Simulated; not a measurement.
# S8TaRb3, a composed functional: a self-consistent calculation at fixed positions

Program: an electronic-structure code (development build), plane waves with its own PAW datasets. The cell is a slab in vacuum. It was generated, and needn't be a real material.

## Input

Lengths are in Å, energies in eV and positions fractional. Keys for the starting density, mixing and convergence are left out.

```yaml
crystal:
  lattice:
    - [12.311432, 0.0, 0.0]
    - [0.848027, 7.339745, 0.0]
    - [0.0, 0.0, 20.11452284]
  atoms:
    - { symbol: S, position: [0.267786, 0.292395, 0.43878292] }
    - { symbol: S, position: [0.566278, 0.872126, 0.446388] }
    - { symbol: S, position: [0.901058, 0.950561, 0.47154162] }
    - { symbol: S, position: [0.70398, 0.502735, 0.4935684] }
    - { symbol: Ta, position: [0.741592, 0.826936, 0.50803496] }
    - { symbol: Rb, position: [0.475664, 0.481254, 0.42258025] }
    - { symbol: S, position: [0.151899, 0.19844, 0.44630995] }
    - { symbol: S, position: [0.59602, 0.071777, 0.46196567] }
    - { symbol: S, position: [0.380603, 0.5302, 0.57741976] }
    - { symbol: S, position: [0.821202, 0.495647, 0.53056814] }
    - { symbol: Rb, position: [0.368124, 0.013722, 0.5404231] }
    - { symbol: Rb, position: [0.103879, 0.65708, 0.46239954] }
kpoints:
  mp_grid: { grid: [2, 3, 1], shift: [0.5, 0.5, 0.0] }
magnetization:
  spin_polarized: false
scf:
  occupations: { method: fermi_dirac, width: 0.0212 }
  lower_state_search: "off"
hamiltonian:
  pseudopotentials: { kind: paw }
  xc:
    exchange: { pbe: { weight: 1.0, kappa: 0.466, mu: 0.1776 } }
    correlation: pbe
efield:
  axis: 3
  dipole_correction: true
  amplitude: -0.261
basis:
  ecutwfc: 420
```

## Result

- Free energy: -26688.6864 eV per cell, -2224.0572 eV per atom (its zero depends on the PAW datasets)
- Energy extrapolated to zero smearing: -26688.6734 eV per cell
- Valence electrons: 88
- k-points at the start of the run: 3
- Spin: not polarised

Electrons near each atom are the smooth valence density's integral over a sphere (radii in Å: S 1.32, Ta 1.40, Rb 1.40). The spheres may overlap, only waves up to 11 Å⁻¹ are summed, and the values aren't ionic charges.

| Atom | Electrons |
|---|---|
| S 1 | 6.01 |
| S 2 | 6.34 |
| S 3 | 5.20 |
| S 4 | 6.20 |
| Ta 5 | 11.09 |
| Rb 6 | 7.46 |
| S 7 | 5.97 |
| S 8 | 6.28 |
| S 9 | 4.96 |
| S 10 | 6.15 |
| Rb 11 | 7.46 |
| Rb 12 | 7.44 |

Long-wave Fourier components of the smooth valence density, as its integral over the cell times exp(-iG·r), in electrons:

| h k l | d, Å | Re | Im |
|---|---|---|---|
| 0 0 1 | 20.114 | -82.6 | -7.93 |
| 1 0 0 | 12.230 | -13.9 | 4.98 |
| 1 0 1 | 10.450 | 11.0 | -5.72 |
| 1 0 -1 | 10.450 | 13.2 | -6.50 |
| 0 0 2 | 10.057 | 68.1 | 14.1 |
| 1 0 2 | 7.768 | -5.16 | 8.57 |
| 1 0 -2 | 7.768 | -9.49 | 9.46 |
| 0 1 0 | 7.340 | -1.13 | 8.65 |
| 0 1 1 | 6.895 | -2.21 | -8.99 |
| 0 1 -1 | 6.895 | 2.31 | -8.67 |
| 0 0 3 | 6.705 | -48.5 | -17.4 |
| 1 1 0 | 6.639 | -15.7 | 6.75 |
| 1 1 1 | 6.304 | 19.1 | -5.17 |
| 1 1 -1 | 6.304 | 12.4 | -7.08 |

This state isn't known to be the ground state.
